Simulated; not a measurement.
# N4Os, r2SCAN +U with spin-orbit coupling: a self-consistent calculation at fixed positions

Program: an electronic-structure code (development build), plane waves with its own PAW datasets. The cell is a crystal's, with a point defect. It was generated, and needn't be a real material.

## Input

Lengths are in Å, energies in eV and positions fractional. Keys for the starting density, mixing and convergence are left out.

```yaml
crystal:
  lattice:
    - [-0.000417, 4.614742, 0.000835]
    - [4.424981, -2.30777, -0.004687]
    - [2.275458, -0.000981, -4.291611]
  atoms:
    - { symbol: "N", position: [0.318223, 0.322131, 0.068609] }
    - { symbol: "N", position: [0.043821, 0.745122, 0.943194] }
    - { symbol: Os, position: [0.910229, 0.224774, 0.677066] }
    - { symbol: "N", position: [0.647531, 0.805898, 0.301767] }
    - { symbol: "N", position: [0.005319, 0.004486, 0.977722] }
kpoints:
  mp_grid: { grid: [5, 5, 4], shift: [0.0, 0.0, 0.0] }
magnetization:
  noncollinear: true
  spin_orbit: true
scf:
  occupations: { method: fermi_dirac }
hamiltonian:
  pseudopotentials: { kind: paw_fr }
  xc: r2scan
  hubbard:
    projectors: all-electron-ortho-atomic
    sites: [{ species: Os, l: d, u_eff: 5.12 }]
basis:
  ecutwfc: 500
```

## Result

- Free energy: -12887.3201 eV per cell, -2577.4640 eV per atom (its zero depends on the PAW datasets)
- Energy extrapolated to zero smearing: -12887.2312 eV per cell
- Valence electrons: 36
- k-points at the start of the run: 51
- Spin: spinor wavefunctions, with every site's spin moment under 0.01 μB

Electrons near each atom are the smooth valence density's integral over a sphere (radii in Å: N 1.02, Os 1.40). The spheres may overlap, only waves up to 11 Å⁻¹ are summed, and the values aren't ionic charges.

| Atom | Electrons |
|---|---|
| N 1 | 4.20 |
| N 2 | 4.59 |
| Os 3 | 14.99 |
| N 4 | 4.22 |
| N 5 | 5.49 |

Eigenvalues of the Hubbard occupation matrices (spin and orbital together):

- Os 3 5d: 0.14 0.14 0.49 0.49 0.67 0.67 0.94 0.94 0.98 0.98

Long-wave Fourier components of the smooth valence density, as its integral over the cell times exp(-iG·r), in electrons:

| h k l | d, Å | Re | Im |
|---|---|---|---|
| 0 0 1 | 4.289 | 4.96 | 6.98 |
| 1 0 0 | 3.974 | 13.0 | 4.29 |
| 1 -1 0 | 3.974 | 4.27 | 9.95 |
| 0 1 1 | 3.958 | 11.3 | 5.49 |
| 0 1 0 | 3.907 | 5.11 | -6.96 |
| 1 -1 -1 | 3.340 | 10.7 | -1.40 |
| 1 0 1 | 3.339 | -0.84 | 4.80 |
| 1 0 -1 | 2.620 | 4.27 | -15.0 |
| 1 -1 1 | 2.620 | 1.84 | -11.5 |
| 1 -2 -1 | 2.464 | -0.09 | 12.7 |
| 1 1 1 | 2.464 | 4.51 | 14.7 |
| 0 1 2 | 2.419 | -10.2 | 4.05 |
| 0 1 -1 | 2.385 | -6.00 | 1.49 |
| 2 -1 0 | 2.307 | -7.60 | -0.49 |

A later search on this cell and these settings reached a state 585 meV per atom lower, so the state above isn't the ground state.
